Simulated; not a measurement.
# S2PtRb2, PBE: a self-consistent calculation at fixed positions

Program: an electronic-structure code (development build), plane waves with its own PAW datasets. The cell matches entry 1534324 of the Crystallography Open Database, at 0.985 times its volume per atom.

## Input

Lengths are in Å, energies in eV and positions fractional. Keys for the starting density, mixing and convergence are left out.

```yaml
crystal:
  lattice:
    - [0.0, 0.0, 3.621872]
    - [4.910423, -3.646748, 1.810936]
    - [4.910423, 3.646748, -1.810936]
  atoms:
    - { symbol: S, position: [0.705, 0.795, 0.205] }
    - { symbol: S, position: [0.295, 0.205, 0.795] }
    - { symbol: Pt, position: [0.0, 0.0, 0.0] }
    - { symbol: Rb, position: [0.5, 0.685, 0.685] }
    - { symbol: Rb, position: [0.5, 0.315, 0.315] }
kpoints:
  mp_grid: { grid: [6, 3, 3], shift: [0.0, 0.0, 0.0] }
magnetization:
  spin_polarized: false
scf:
  occupations: { method: fermi_dirac }
  lower_state_search: "off"
hamiltonian:
  pseudopotentials: { kind: paw }
  xc: pbe
basis:
  ecutwfc: 420
```

## Result

- Free energy: -20866.3684 eV per cell, -4173.2737 eV per atom (its zero depends on the PAW datasets)
- Energy extrapolated to zero smearing: -20866.3682 eV per cell
- Valence electrons: 48
- k-points at the start of the run: 20
- Spin: not polarised

Electrons near each atom are the smooth valence density's integral over a sphere (radii in Å: S 1.32, Pt 1.40, Rb 1.40). The spheres may overlap, only waves up to 11 Å⁻¹ are summed, and the values aren't ionic charges.

| Atom | Electrons |
|---|---|
| S 1 | 5.48 |
| S 2 | 5.48 |
| Pt 3 | 17.21 |
| Rb 4 | 7.48 |
| Rb 5 | 7.48 |

Long-wave Fourier components of the smooth valence density, as its integral over the cell times exp(-iG·r), in electrons:

| h k l | d, Å | Re | Im |
|---|---|---|---|
| 0 0 1 | 5.855 | 12.8 | 0.00 |
| 0 1 0 | 5.855 | 12.8 | 0.00 |
| 0 1 1 | 4.910 | 14.9 | 0.00 |
| 0 1 -1 | 3.647 | 17.0 | 0.00 |
| 1 0 -1 | 3.398 | 9.37 | 0.00 |
| 1 1 0 | 3.398 | 9.37 | 0.00 |
| 1 0 0 | 3.244 | 0.91 | 0.00 |
| 1 1 -1 | 3.244 | 0.91 | 0.00 |
| 0 1 2 | 2.987 | 19.8 | 0.00 |
| 0 2 1 | 2.987 | 19.8 | 0.00 |
| 0 0 2 | 2.928 | 0.77 | 0.00 |
| 0 2 0 | 2.928 | 0.77 | 0.00 |
| 1 1 1 | 2.707 | 13.6 | 0.00 |
| 1 0 -2 | 2.707 | 13.6 | 0.00 |

This state isn't known to be the ground state.
